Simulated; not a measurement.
# In2Bi2Se4, r2SCAN: a self-consistent calculation at fixed positions

Program: an electronic-structure code (development build), plane waves with its own PAW datasets. The cell is disordered. It was generated, and needn't be a real material.

## Input

Lengths are in Å, energies in eV and positions fractional. Keys for the starting density, mixing and convergence are left out.

```yaml
crystal:
  lattice:
    - [6.623353, 1.279431, 0.16508]
    - [0.511978, 6.422329, 0.163237]
    - [1.480846, 0.492016, 5.218774]
  atoms:
    - { symbol: In, position: [0.94455, 0.368958, 0.239356] }
    - { symbol: In, position: [0.707307, 0.594743, 0.818837] }
    - { symbol: Bi, position: [0.49179, 0.808836, 0.362428] }
    - { symbol: Bi, position: [0.971076, 0.839911, 0.334711] }
    - { symbol: Se, position: [0.275889, 0.034806, 0.893402] }
    - { symbol: Se, position: [0.361893, 0.369872, 0.335559] }
    - { symbol: Se, position: [0.139967, 0.663724, 0.799897] }
    - { symbol: Se, position: [0.662868, 0.172386, 0.704194] }
kpoints:
  mp_grid: { grid: [3, 3, 4], shift: [0.5, 0.5, 0.5] }
magnetization:
  spin_polarized: false
scf:
  occupations: { method: methfessel_paxton, width: 0.0749 }
  lower_state_search: "off"
hamiltonian:
  pseudopotentials: { kind: paw }
  xc: r2scan
basis:
  ecutwfc: 500
```

## Result

- Free energy: -57957.0029 eV per cell, -7244.6254 eV per atom (its zero depends on the PAW datasets)
- Energy extrapolated to zero smearing: -57957.0026 eV per cell
- Valence electrons: 120
- k-points at the start of the run: 18
- Spin: not polarised

Electrons near each atom are the smooth valence density's integral over a sphere (radii in Å: In 1.40, Bi 1.40, Se 1.40). The spheres may overlap, only waves up to 11 Å⁻¹ are summed, and the values aren't ionic charges.

| Atom | Electrons |
|---|---|
| In 1 | 11.32 |
| In 2 | 11.33 |
| Bi 3 | 12.67 |
| Bi 4 | 12.71 |
| Se 5 | 14.81 |
| Se 6 | 14.77 |
| Se 7 | 14.88 |
| Se 8 | 14.82 |

Long-wave Fourier components of the smooth valence density, as its integral over the cell times exp(-iG·r), in electrons:

| h k l | d, Å | Re | Im |
|---|---|---|---|
| 1 0 0 | 6.234 | -2.71 | -7.94 |
| 0 1 0 | 6.199 | -2.04 | 6.20 |
| 0 0 1 | 5.174 | -4.28 | 3.32 |
| 1 1 0 | 5.041 | -1.76 | 6.18 |
| 1 0 1 | 4.689 | 2.72 | -13.1 |
| 1 1 1 | 4.247 | -8.55 | -9.49 |
| 0 1 1 | 4.092 | -1.12 | 6.97 |
| 1 -1 0 | 3.948 | -10.1 | -14.5 |
| 0 1 -1 | 3.863 | 4.62 | -6.03 |
| 1 0 -1 | 3.521 | 12.5 | -3.13 |
| 1 -1 1 | 3.380 | 14.8 | -34.7 |
| 1 1 -1 | 3.195 | -1.12 | -23.6 |
| 2 1 1 | 3.121 | -11.8 | -11.2 |
| 2 0 0 | 3.117 | -4.66 | -1.52 |

This state isn't known to be the ground state.
